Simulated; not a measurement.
# Ba4Br8, PBE: a self-consistent calculation at fixed positions

Program: an electronic-structure code (development build), plane waves with its own PAW datasets. The cell is strained, with displaced atoms. It was generated, and needn't be a real material.

## Input

Lengths are in Å, energies in eV and positions fractional. Keys for the starting density, mixing and convergence are left out.

```yaml
crystal:
  lattice:
    - [8.006824, -0.107419, 0.156799]
    - [-0.064381, 5.030898, -0.043878]
    - [0.188077, -0.087815, 9.950619]
  atoms:
    - { symbol: Ba, position: [0.24639, 0.215062, 0.120624] }
    - { symbol: Ba, position: [0.255922, 0.755727, 0.61453] }
    - { symbol: Ba, position: [0.734686, 0.234116, 0.381187] }
    - { symbol: Ba, position: [0.756943, 0.761388, 0.875624] }
    - { symbol: Br, position: [0.140273, 0.246678, 0.440259] }
    - { symbol: Br, position: [0.347749, 0.7403, 0.930373] }
    - { symbol: Br, position: [0.633776, 0.266357, 0.074138] }
    - { symbol: Br, position: [0.859771, 0.757233, 0.564343] }
    - { symbol: Br, position: [0.036758, 0.263141, 0.844924] }
    - { symbol: Br, position: [0.47666, 0.756215, 0.330555] }
    - { symbol: Br, position: [0.529267, 0.242303, 0.697779] }
    - { symbol: Br, position: [0.959516, 0.755587, 0.16489] }
kpoints:
  mp_grid: { grid: [3, 4, 2], shift: [0.0, 0.5, 0.0] }
magnetization:
  spin_polarized: false
scf:
  occupations: { method: fermi_dirac }
  lower_state_search: "off"
hamiltonian:
  pseudopotentials: { kind: paw }
  xc: pbe
basis:
  ecutwfc: 420
```

## Result

- Free energy: -46090.1421 eV per cell, -3840.8452 eV per atom (its zero depends on the PAW datasets)
- Energy extrapolated to zero smearing: -46090.1421 eV per cell
- Valence electrons: 96
- k-points at the start of the run: 12
- Spin: not polarised

Electrons near each atom are the smooth valence density's integral over a sphere (radii in Å: Ba 1.40, Br 1.40). The spheres may overlap, only waves up to 11 Å⁻¹ are summed, and the values aren't ionic charges.

| Atom | Electrons |
|---|---|
| Ba 1 | 7.34 |
| Ba 2 | 7.33 |
| Ba 3 | 7.32 |
| Ba 4 | 7.32 |
| Br 5 | 6.15 |
| Br 6 | 6.15 |
| Br 7 | 6.15 |
| Br 8 | 6.15 |
| Br 9 | 6.10 |
| Br 10 | 6.11 |
| Br 11 | 6.09 |
| Br 12 | 6.10 |

Long-wave Fourier components of the smooth valence density, as its integral over the cell times exp(-iG·r), in electrons:

| h k l | d, Å | Re | Im |
|---|---|---|---|
| 0 0 1 | 9.944 | 1.00 | 0.25 |
| 1 0 0 | 8.001 | -0.55 | -0.12 |
| 1 0 1 | 6.353 | -0.88 | -0.02 |
| 1 0 -1 | 6.120 | -2.35 | -0.58 |
| 0 1 0 | 5.029 | 2.46 | 0.19 |
| 0 0 2 | 4.972 | 4.35 | 1.12 |
| 0 1 -1 | 4.518 | 5.94 | 0.08 |
| 0 1 1 | 4.458 | -7.17 | -2.13 |
| 1 -1 0 | 4.308 | 0.59 | -1.18 |
| 1 0 2 | 4.297 | -5.38 | -2.34 |
| 1 1 0 | 4.209 | -0.51 | 0.45 |
| 1 0 -2 | 4.152 | 10.6 | -0.82 |
| 1 -1 1 | 4.004 | 3.85 | -2.15 |
| 2 0 0 | 4.000 | -8.21 | -0.74 |

This state isn't known to be the ground state.
